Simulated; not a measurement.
# Au6Hg2Fe4Pt4, LDA: a self-consistent calculation at fixed positions

Program: an electronic-structure code (development build), plane waves with its own PAW datasets. The cell is a stack of two films. It was generated, and needn't be a real material.

## Input

Lengths are in Å, energies in eV and positions fractional. Keys for the starting density, mixing and convergence are left out.

```yaml
crystal:
  lattice:
    - [4.077453, 0.037851, -0.030394]
    - [0.037746, 4.1165, -0.024301]
    - [-0.123181, -0.098759, 16.523289]
  atoms:
    - { symbol: Au, position: [0.55315, 0.921781, 0.205848] }
    - { symbol: Au, position: [0.504919, 0.010613, 0.480632] }
    - { symbol: Au, position: [0.578023, 0.432671, 0.072282] }
    - { symbol: Au, position: [0.584705, 0.535712, 0.336675] }
    - { symbol: Hg, position: [0.023896, 0.045009, 0.072194] }
    - { symbol: Hg, position: [0.072794, 0.986211, 0.329448] }
    - { symbol: Au, position: [0.066566, 0.533201, 0.218031] }
    - { symbol: Au, position: [0.925417, 0.475436, 0.457963] }
    - { symbol: Fe, position: [0.385389, 0.112749, 0.7233] }
    - { symbol: Fe, position: [0.400955, 0.266369, 0.934785] }
    - { symbol: Fe, position: [0.908702, 0.667668, 0.725025] }
    - { symbol: Fe, position: [0.943908, 0.660849, 0.931925] }
    - { symbol: Pt, position: [0.465366, 0.7485, 0.638362] }
    - { symbol: Pt, position: [0.474593, 0.680595, 0.825314] }
    - { symbol: Pt, position: [0.906657, 0.193415, 0.62038] }
    - { symbol: Pt, position: [0.015825, 0.144863, 0.830452] }
kpoints:
  mp_grid: { grid: [5, 5, 1], shift: [0.0, 0.0, 0.0] }
magnetization:
  spin_polarized: false
scf:
  occupations: { method: fermi_dirac }
  lower_state_search: "off"
hamiltonian:
  pseudopotentials: { kind: paw }
  xc: lda
basis:
  ecutwfc: 420
```

## Result

- Free energy: -170884.7945 eV per cell, -10680.2997 eV per atom (its zero depends on the PAW datasets)
- Energy extrapolated to zero smearing: -170884.3941 eV per cell
- Valence electrons: 290
- k-points at the start of the run: 13
- Spin: not polarised

Electrons near each atom are the smooth valence density's integral over a sphere (radii in Å: Au 1.40, Hg 1.40, Fe 1.40, Pt 1.40). The spheres may overlap, only waves up to 11 Å⁻¹ are summed, and the values aren't ionic charges.

| Atom | Electrons |
|---|---|
| Au 1 | 17.94 |
| Au 2 | 17.76 |
| Au 3 | 17.97 |
| Au 4 | 18.02 |
| Hg 5 | 18.73 |
| Hg 6 | 18.72 |
| Au 7 | 17.97 |
| Au 8 | 17.91 |
| Fe 9 | 16.49 |
| Fe 10 | 15.71 |
| Fe 11 | 15.95 |
| Fe 12 | 15.46 |
| Pt 13 | 17.26 |
| Pt 14 | 17.08 |
| Pt 15 | 16.88 |
| Pt 16 | 17.10 |

Long-wave Fourier components of the smooth valence density, as its integral over the cell times exp(-iG·r), in electrons:

| h k l | d, Å | Re | Im |
|---|---|---|---|
| 0 0 1 | 16.521 | 3.74 | 7.44 |
| 0 0 2 | 8.261 | -23.7 | 7.07 |
| 0 0 3 | 5.507 | 7.20 | -7.20 |
| 0 0 4 | 4.130 | -3.55 | 8.06 |
| 0 1 0 | 4.116 | 3.63 | 4.32 |
| 1 0 0 | 4.077 | 2.58 | 7.38 |
| 0 1 -1 | 4.005 | -11.4 | -14.0 |
| 0 1 1 | 3.983 | -5.89 | -0.26 |
| 1 0 -1 | 3.971 | -0.87 | -6.62 |
| 1 0 1 | 3.944 | 10.5 | -14.9 |
| 0 1 -2 | 3.701 | -2.25 | -12.5 |
| 1 0 -2 | 3.677 | -8.54 | 4.85 |
| 0 1 2 | 3.667 | -10.3 | -42.0 |
| 1 0 2 | 3.635 | 7.55 | 18.5 |

This state isn't known to be the ground state.
